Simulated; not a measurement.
# NiAsDy, PBE: a self-consistent calculation at fixed positions

Program: an electronic-structure code (development build), plane waves with its own PAW datasets. The cell is a known structure type with other elements put in, then strained and with its atoms displaced. It was generated, and needn't be a real material.

## Input

Lengths are in Å, energies in eV and positions fractional. Keys for the starting density, mixing and convergence are left out.

```yaml
crystal:
  lattice:
    - [-0.001733, 2.987751, 2.987826]
    - [2.988577, -0.003239, 2.989332]
    - [2.985153, 2.985833, 0.000184]
  atoms:
    - { symbol: Ni, position: [0.258988, 0.27136, 0.237729] }
    - { symbol: As, position: [0.037343, 0.971504, 0.018884] }
    - { symbol: Dy, position: [0.47988, 0.478517, 0.533153] }
kpoints:
  mp_grid: { grid: [5, 5, 5], shift: [0.5, 0.5, 0.0] }
magnetization:
  spin_polarized: false
scf:
  occupations: { method: fermi_dirac, width: 0.051 }
  lower_state_search: "off"
hamiltonian:
  pseudopotentials: { kind: paw }
  xc: pbe
basis:
  ecutwfc: 420
```

## Result

- Free energy: -21299.3611 eV per cell, -7099.7870 eV per atom (its zero depends on the PAW datasets)
- Energy extrapolated to zero smearing: -21299.2173 eV per cell
- Valence electrons: 53
- k-points at the start of the run: 63
- Spin: not polarised

Electrons near each atom are the smooth valence density's integral over a sphere (radii in Å: Ni 1.38, As 1.40, Dy 1.40). The spheres may overlap, only waves up to 11 Å⁻¹ are summed, and the values aren't ionic charges.

| Atom | Electrons |
|---|---|
| Ni 1 | 18.04 |
| As 2 | 14.30 |
| Dy 3 | 18.23 |

Long-wave Fourier components of the smooth valence density, as its integral over the cell times exp(-iG·r), in electrons:

| h k l | d, Å | Re | Im |
|---|---|---|---|
| 0 1 0 | 3.454 | -4.95 | -14.3 |
| 1 0 0 | 3.451 | -3.96 | -18.8 |
| 1 1 1 | 3.449 | -1.42 | 11.8 |
| 0 0 1 | 3.448 | -1.57 | -12.9 |
| 1 1 0 | 2.989 | 8.87 | 5.29 |
| 1 0 1 | 2.988 | 8.41 | -4.80 |
| 0 1 1 | 2.988 | 9.03 | 0.46 |
| 1 -1 0 | 2.115 | 27.0 | -2.24 |
| 0 1 -1 | 2.114 | 26.5 | 2.98 |
| 1 2 1 | 2.114 | 27.2 | -0.95 |
| 2 1 1 | 2.113 | 26.7 | -3.20 |
| 1 0 -1 | 2.112 | 27.0 | 0.69 |
| 1 1 2 | 2.111 | 27.2 | -3.98 |
| 1 -1 1 | 1.803 | -0.35 | -11.0 |

This state isn't known to be the ground state.
